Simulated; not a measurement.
# Ni2Zn2, PBE: a self-consistent calculation at fixed positions

Program: an electronic-structure code (development build), plane waves with its own PAW datasets. The cell is a crystal's, with a point defect. It was generated, and needn't be a real material.

## Input

Lengths are in Å, energies in eV and positions fractional. Keys for the starting density, mixing and convergence are left out.

```yaml
crystal:
  lattice:
    - [-2.758654, 0.008854, 2.725246]
    - [2.795416, 0.025607, 2.762008]
    - [0.016752, 5.532428, 0.034461]
  atoms:
    - { symbol: Ni, position: [0.007736, 0.517943, 0.249508] }
    - { symbol: Zn, position: [0.490854, 0.009195, 0.749927] }
    - { symbol: Zn, position: [0.996965, 0.992819, 0.996964] }
    - { symbol: Ni, position: [0.492286, 0.49793, 0.497527] }
kpoints:
  mp_grid: { grid: [5, 5, 3], shift: [0.5, 0.0, 0.5] }
magnetization:
  spin_polarized: false
scf:
  occupations: { method: fermi_dirac }
  lower_state_search: "off"
hamiltonian:
  pseudopotentials: { kind: paw }
  xc: pbe
basis:
  ecutwfc: 420
```

## Result

- Free energy: -18313.8565 eV per cell, -4578.4641 eV per atom (its zero depends on the PAW datasets)
- Energy extrapolated to zero smearing: -18313.7720 eV per cell
- Valence electrons: 60
- k-points at the start of the run: 38
- Spin: not polarised

Electrons near each atom are the smooth valence density's integral over a sphere (radii in Å: Ni 1.38, Zn 1.40). The spheres may overlap, only waves up to 11 Å⁻¹ are summed, and the values aren't ionic charges.

| Atom | Electrons |
|---|---|
| Ni 1 | 17.35 |
| Zn 2 | 11.25 |
| Zn 3 | 11.27 |
| Ni 4 | 17.34 |

Long-wave Fourier components of the smooth valence density, as its integral over the cell times exp(-iG·r), in electrons:

| h k l | d, Å | Re | Im |
|---|---|---|---|
| 0 0 1 | 5.532 | -5.79 | -5.89 |
| 0 1 0 | 3.929 | -11.1 | 1.39 |
| 1 0 0 | 3.877 | 0.01 | -1.83 |
| 0 1 1 | 3.223 | 24.7 | 23.6 |
| 0 1 -1 | 3.184 | 20.4 | -22.3 |
| 1 0 1 | 3.182 | 22.4 | -21.4 |
| 1 0 -1 | 3.168 | 22.8 | 23.0 |
| 1 -1 0 | 2.777 | 0.07 | -1.53 |
| 0 0 2 | 2.766 | -0.01 | 0.65 |
| 1 1 0 | 2.743 | 0.13 | 3.42 |
| 1 -1 -1 | 2.488 | -4.89 | -5.39 |
| 1 -1 1 | 2.476 | -4.71 | 4.10 |
| 1 1 1 | 2.470 | -2.81 | 4.28 |
| 1 1 -1 | 2.446 | -6.72 | -4.79 |

This state isn't known to be the ground state.
